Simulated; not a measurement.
# F12Cd2Pd2, PBE: a self-consistent calculation at fixed positions

Program: an electronic-structure code (development build), plane waves with its own PAW datasets. The cell is strained, with displaced atoms. It was generated, and needn't be a real material.

## Input

Lengths are in Å, energies in eV and positions fractional. Keys for the starting density, mixing and convergence are left out.

```yaml
crystal:
  lattice:
    - [5.19417, 2.915997, -4.803126]
    - [-2.640172, 4.264554, -0.112551]
    - [2.638997, 1.298126, 4.749759]
  atoms:
    - { symbol: F, position: [0.252217, 0.832751, 0.989623] }
    - { symbol: F, position: [0.746258, 0.324722, 0.506397] }
    - { symbol: F, position: [0.077241, 0.334405, 0.823988] }
    - { symbol: F, position: [0.583297, 0.827388, 0.333302] }
    - { symbol: F, position: [0.424776, 0.322976, 0.172328] }
    - { symbol: F, position: [0.925631, 0.829598, 0.670437] }
    - { symbol: F, position: [0.251516, 0.678179, 0.499876] }
    - { symbol: F, position: [0.756243, 0.170865, 0.980274] }
    - { symbol: F, position: [0.401837, 0.158731, 0.648433] }
    - { symbol: F, position: [0.90908, 0.680567, 0.174467] }
    - { symbol: F, position: [0.095118, 0.189996, 0.351944] }
    - { symbol: F, position: [0.575242, 0.657294, 0.827519] }
    - { symbol: Cd, position: [0.00943, 0.492133, 0.502893] }
    - { symbol: Cd, position: [0.495156, 0.008303, 0.001401] }
    - { symbol: Pd, position: [0.012147, 0.018232, 0.992511] }
    - { symbol: Pd, position: [0.488042, 0.520348, 0.49761] }
kpoints:
  mp_grid: { grid: [3, 4, 3], shift: [0.5, 0.5, 0.5] }
magnetization:
  spin_polarized: false
scf:
  occupations: { method: fermi_dirac }
  lower_state_search: "off"
hamiltonian:
  pseudopotentials: { kind: paw }
  xc: pbe
basis:
  ecutwfc: 420
```

## Result

- Free energy: -40143.5706 eV per cell, -2508.9732 eV per atom (its zero depends on the PAW datasets)
- Energy extrapolated to zero smearing: -40143.5558 eV per cell
- Valence electrons: 160
- k-points at the start of the run: 18
- Spin: not polarised

Electrons near each atom are the smooth valence density's integral over a sphere (radii in Å: F 0.96, Cd 1.40, Pd 1.40). The spheres may overlap, only waves up to 11 Å⁻¹ are summed, and the values aren't ionic charges.

| Atom | Electrons |
|---|---|
| F 1 | 6.66 |
| F 2 | 6.59 |
| F 3 | 6.68 |
| F 4 | 6.63 |
| F 5 | 6.73 |
| F 6 | 6.66 |
| F 7 | 6.67 |
| F 8 | 6.61 |
| F 9 | 6.60 |
| F 10 | 6.59 |
| F 11 | 6.72 |
| F 12 | 6.67 |
| Cd 13 | 19.32 |
| Cd 14 | 19.10 |
| Pd 15 | 17.07 |
| Pd 16 | 17.23 |

Long-wave Fourier components of the smooth valence density, as its integral over the cell times exp(-iG·r), in electrons:

| h k l | d, Å | Re | Im |
|---|---|---|---|
| 1 0 0 | 7.589 | -0.20 | -4.86 |
| 0 0 1 | 5.528 | -2.23 | 2.24 |
| 0 1 0 | 5.003 | 0.18 | -1.74 |
| 1 0 -1 | 4.764 | -4.42 | -0.93 |
| 1 -1 0 | 4.232 | -4.41 | 3.02 |
| 1 0 1 | 4.222 | -3.78 | 4.83 |
| 1 1 0 | 4.124 | -4.40 | -4.01 |
| 0 1 -1 | 3.852 | 55.9 | -2.90 |
| 2 0 0 | 3.795 | 55.7 | -0.17 |
| 0 1 1 | 3.581 | 55.0 | -1.29 |
| 1 1 -1 | 3.530 | -0.17 | -4.14 |
| 1 -1 -1 | 3.374 | 0.65 | -3.48 |
| 1 -1 1 | 3.347 | -0.94 | -5.67 |
| 2 0 -1 | 3.331 | 0.15 | -0.14 |

This state isn't known to be the ground state.
